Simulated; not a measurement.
# Sr3V2O8, LDA: a self-consistent calculation at fixed positions

Program: an electronic-structure code (development build), plane waves with its own PAW datasets. The cell is strained, with displaced atoms. It was generated, and needn't be a real material.

## Input

Lengths are in Å, energies in eV and positions fractional. Keys for the starting density, mixing and convergence are left out.

```yaml
crystal:
  lattice:
    - [2.9576345, 1.59929267, 6.48146691]
    - [-2.91760175, 1.55497514, 6.47540662]
    - [-0.01836377, -3.31127063, 6.51646389]
  atoms:
    - { symbol: Sr, position: [0.00071092, 0.99568664, 0.99758046] }
    - { symbol: Sr, position: [0.79646048, 0.79986788, 0.79591617] }
    - { symbol: Sr, position: [0.19617441, 0.208357, 0.20462346] }
    - { symbol: V, position: [0.59364086, 0.59596821, 0.58996499], spin: 2.0 }
    - { symbol: V, position: [0.40303956, 0.40712904, 0.40912722], spin: 2.0 }
    - { symbol: O, position: [0.67380683, 0.67591364, 0.67314132] }
    - { symbol: O, position: [0.32710562, 0.32413243, 0.32434166] }
    - { symbol: O, position: [0.733338, 0.24482538, 0.72442589] }
    - { symbol: O, position: [0.72522958, 0.73200152, 0.24019713] }
    - { symbol: O, position: [0.23769514, 0.72647171, 0.73002303] }
    - { symbol: O, position: [0.27594884, 0.75744505, 0.26739704] }
    - { symbol: O, position: [0.7566966, 0.26820873, 0.27269422] }
    - { symbol: O, position: [0.27221939, 0.27398206, 0.75182358] }
kpoints:
  mp_grid: { grid: [4, 4, 4], shift: [0.0, 0.5, 0.0] }
magnetization:
  spin_polarized: true
scf:
  occupations: { method: fermi_dirac, width: 0.0118 }
hamiltonian:
  pseudopotentials: { kind: paw }
  xc: lda
total_charge: -1
basis:
  ecutwfc: 420
```

## Result

- Free energy: -20502.5193 eV per cell, -1577.1169 eV per atom (its zero depends on the PAW datasets)
- Energy extrapolated to zero smearing: -20502.5179 eV per cell
- Valence electrons: 105
- k-points at the start of the run: 32
- Spin: collinear
- Total spin moment of the cell: about -1.0 μB

Electrons near each atom are the smooth valence density's integral over a sphere (radii in Å: Sr 1.40, V 1.40, O 0.95). The spheres may overlap, only waves up to 11 Å⁻¹ are summed, and the values aren't ionic charges. The spin moments are the program's own, from other spheres that don't overlap.

| Atom | Electrons | Spin moment, μB |
|---|---|---|
| Sr 1 | 8.06 | -0.01 |
| Sr 2 | 8.08 | -0.01 |
| Sr 3 | 8.08 | -0.01 |
| V 4 | 15.65 | -0.30 |
| V 5 | 15.83 | -0.24 |
| O 6 | 5.84 | 0.00 |
| O 7 | 5.84 | 0.00 |
| O 8 | 5.73 | 0.00 |
| O 9 | 5.76 | 0.00 |
| O 10 | 5.70 | 0.00 |
| O 11 | 5.73 | 0.00 |
| O 12 | 5.71 | 0.00 |
| O 13 | 5.79 | 0.00 |

Long-wave Fourier components of the smooth valence density, as its integral over the cell times exp(-iG·r), in electrons:

| h k l | d, Å | Re | Im |
|---|---|---|---|
| 1 1 1 | 6.490 | 0.42 | 0.34 |
| 1 0 0 | 4.899 | -13.5 | -0.04 |
| 0 1 0 | 4.832 | -13.8 | 0.27 |
| 0 0 1 | 4.758 | -14.3 | -0.01 |
| 0 1 1 | 4.508 | 8.10 | 0.67 |
| 1 0 1 | 4.467 | 8.32 | 0.39 |
| 1 1 0 | 4.340 | 7.82 | 0.28 |
| 2 1 1 | 3.501 | -15.3 | 0.62 |
| 1 1 2 | 3.477 | -14.5 | 0.22 |
| 1 2 1 | 3.471 | -14.7 | -0.23 |
| 2 2 2 | 3.245 | -22.9 | -0.12 |
| 1 2 2 | 3.098 | 20.8 | 0.00 |
| 2 1 2 | 3.088 | 20.4 | 0.18 |
| 2 2 1 | 3.022 | 20.3 | 0.22 |

This state isn't known to be the ground state.
